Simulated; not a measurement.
# Be4Pd4, r2SCAN: a self-consistent calculation at fixed positions

Program: an electronic-structure code (development build), plane waves with its own PAW datasets. The cell is disordered. It was generated, and needn't be a real material.

## Input

Lengths are in Å, energies in eV and positions fractional. Keys for the starting density, mixing and convergence are left out.

```yaml
crystal:
  lattice:
    - [4.666773, -0.995969, 0.513579]
    - [-0.213109, 4.05934, 0.177844]
    - [-0.487505, -0.369727, 4.744851]
  atoms:
    - { symbol: Be, position: [0.778794, 0.942296, 0.381505] }
    - { symbol: Be, position: [0.339193, 0.107882, 0.645248] }
    - { symbol: Be, position: [0.143507, 0.484824, 0.653394] }
    - { symbol: Be, position: [0.755996, 0.587, 0.653563] }
    - { symbol: Pd, position: [0.920837, 0.467865, 0.239732] }
    - { symbol: Pd, position: [0.220882, 0.034356, 0.186147] }
    - { symbol: Pd, position: [0.770491, 0.100068, 0.830121] }
    - { symbol: Pd, position: [0.462439, 0.586098, 0.020538] }
kpoints:
  mp_grid: { grid: [4, 5, 4], shift: [0.5, 0.0, 0.5] }
magnetization:
  spin_polarized: false
scf:
  occupations: { method: cold, width: 0.0134 }
  lower_state_search: "off"
hamiltonian:
  pseudopotentials: { kind: paw }
  xc: r2scan
basis:
  ecutwfc: 500
```

## Result

- Free energy: -28314.8195 eV per cell, -3539.3524 eV per atom (its zero depends on the PAW datasets)
- Energy extrapolated to zero smearing: -28314.8195 eV per cell
- Valence electrons: 80
- k-points at the start of the run: 40
- Spin: not polarised

Electrons near each atom are the smooth valence density's integral over a sphere (radii in Å: Be 1.31, Pd 1.40). The spheres may overlap, only waves up to 11 Å⁻¹ are summed, and the values aren't ionic charges.

| Atom | Electrons |
|---|---|
| Be 1 | 2.54 |
| Be 2 | 2.06 |
| Be 3 | 2.32 |
| Be 4 | 2.75 |
| Pd 5 | 17.92 |
| Pd 6 | 17.78 |
| Pd 7 | 17.90 |
| Pd 8 | 17.82 |

Long-wave Fourier components of the smooth valence density, as its integral over the cell times exp(-iG·r), in electrons:

| h k l | d, Å | Re | Im |
|---|---|---|---|
| 0 0 1 | 4.782 | 25.8 | -15.4 |
| 1 0 0 | 4.642 | 3.61 | 4.21 |
| 0 1 0 | 3.935 | -0.90 | -6.61 |
| 1 -1 0 | 3.465 | -3.79 | 4.57 |
| 1 0 1 | 3.358 | -26.0 | -11.9 |
| 1 0 -1 | 3.304 | 5.94 | 8.48 |
| 0 1 -1 | 3.074 | -4.18 | -8.14 |
| 0 1 1 | 3.004 | 0.65 | 11.0 |
| 1 -1 1 | 2.850 | -13.6 | 9.07 |
| 1 -1 -1 | 2.763 | 25.2 | 7.24 |
| 1 1 0 | 2.686 | 7.92 | -12.7 |
| 0 0 2 | 2.391 | -12.0 | -2.70 |
| 1 1 -1 | 2.348 | 31.8 | -14.8 |
| 1 1 1 | 2.335 | -8.76 | 7.68 |

This state isn't known to be the ground state.
